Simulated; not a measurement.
# O6F4K6, LDA: a self-consistent calculation at fixed positions

Program: an electronic-structure code (development build), plane waves with its own PAW datasets. The cell is a known structure type with other elements put in, at an estimated volume, with no exact symmetry. It was generated, and needn't be a real material.

## Input

Lengths are in Å, energies in eV and positions fractional. Keys for the starting density, mixing and convergence are left out.

```yaml
crystal:
  lattice:
    - [3.6699156, 2.18288489, 5.40600697]
    - [-3.79435988, 2.26559693, 5.45806621]
    - [0.00940846, -4.38224634, 5.40607701]
  atoms:
    - { symbol: O, position: [0.921303, 0.752562, 0.577801] }
    - { symbol: O, position: [0.57824, 0.920179, 0.751702] }
    - { symbol: O, position: [0.749893, 0.577819, 0.922387] }
    - { symbol: O, position: [0.078256, 0.249127, 0.419974] }
    - { symbol: O, position: [0.421454, 0.075808, 0.254441] }
    - { symbol: O, position: [0.251767, 0.423312, 0.075272] }
    - { symbol: F, position: [0.998462, 0.999352, 0.002224] }
    - { symbol: F, position: [0.502489, 0.499969, 0.498625] }
    - { symbol: K, position: [0.316024, 0.754458, 0.182719] }
    - { symbol: K, position: [0.183759, 0.317172, 0.750644] }
    - { symbol: K, position: [0.758431, 0.178782, 0.317952] }
    - { symbol: K, position: [0.68395, 0.25834, 0.808739] }
    - { symbol: K, position: [0.813555, 0.680304, 0.253735] }
    - { symbol: K, position: [0.24979, 0.817604, 0.68194] }
    - { symbol: F, position: [0.750291, 0.74967, 0.74854] }
    - { symbol: F, position: [0.248583, 0.251304, 0.247949] }
kpoints:
  mp_grid: { grid: [3, 3, 3], shift: [0.5, 0.5, 0.0] }
magnetization:
  spin_polarized: false
scf:
  occupations: { method: gaussian, width: 0.2396 }
  lower_state_search: "off"
hamiltonian:
  pseudopotentials: { kind: paw }
  xc: lda
basis:
  ecutwfc: 420
```

## Result

- Free energy: -15457.9925 eV per cell, -966.1245 eV per atom (its zero depends on the PAW datasets)
- Energy extrapolated to zero smearing: -15457.8601 eV per cell
- Valence electrons: 118
- k-points at the start of the run: 14
- Spin: not polarised

Electrons near each atom are the smooth valence density's integral over a sphere (radii in Å: O 0.95, F 0.96, K 1.40). The spheres may overlap, only waves up to 11 Å⁻¹ are summed, and the values aren't ionic charges.

| Atom | Electrons |
|---|---|
| O 1 | 5.93 |
| O 2 | 5.95 |
| O 3 | 5.84 |
| O 4 | 5.93 |
| O 5 | 5.89 |
| O 6 | 5.85 |
| F 7 | 6.67 |
| F 8 | 6.67 |
| K 9 | 7.87 |
| K 10 | 7.86 |
| K 11 | 7.87 |
| K 12 | 7.86 |
| K 13 | 7.86 |
| K 14 | 7.86 |
| F 15 | 7.69 |
| F 16 | 7.64 |

Long-wave Fourier components of the smooth valence density, as its integral over the cell times exp(-iG·r), in electrons:

| h k l | d, Å | Re | Im |
|---|---|---|---|
| 0 1 0 | 6.117 | -0.10 | 0.21 |
| 0 0 1 | 6.104 | -0.52 | -0.02 |
| 1 0 0 | 5.969 | 0.30 | 0.21 |
| 1 1 1 | 5.423 | -0.65 | 0.07 |
| 1 1 0 | 5.147 | -8.27 | -1.04 |
| 0 1 1 | 5.068 | -8.79 | -0.53 |
| 1 0 1 | 5.066 | -8.68 | -1.01 |
| 0 1 -1 | 3.829 | 12.3 | 0.69 |
| 1 0 -1 | 3.757 | 12.9 | -0.20 |
| 1 -1 0 | 3.731 | 13.2 | 0.05 |
| 1 2 1 | 3.482 | 32.0 | -0.62 |
| 1 1 2 | 3.451 | 31.9 | -0.13 |
| 2 1 1 | 3.426 | 31.5 | -0.42 |
| 1 1 -1 | 3.241 | 0.21 | -0.05 |

This state isn't known to be the ground state.
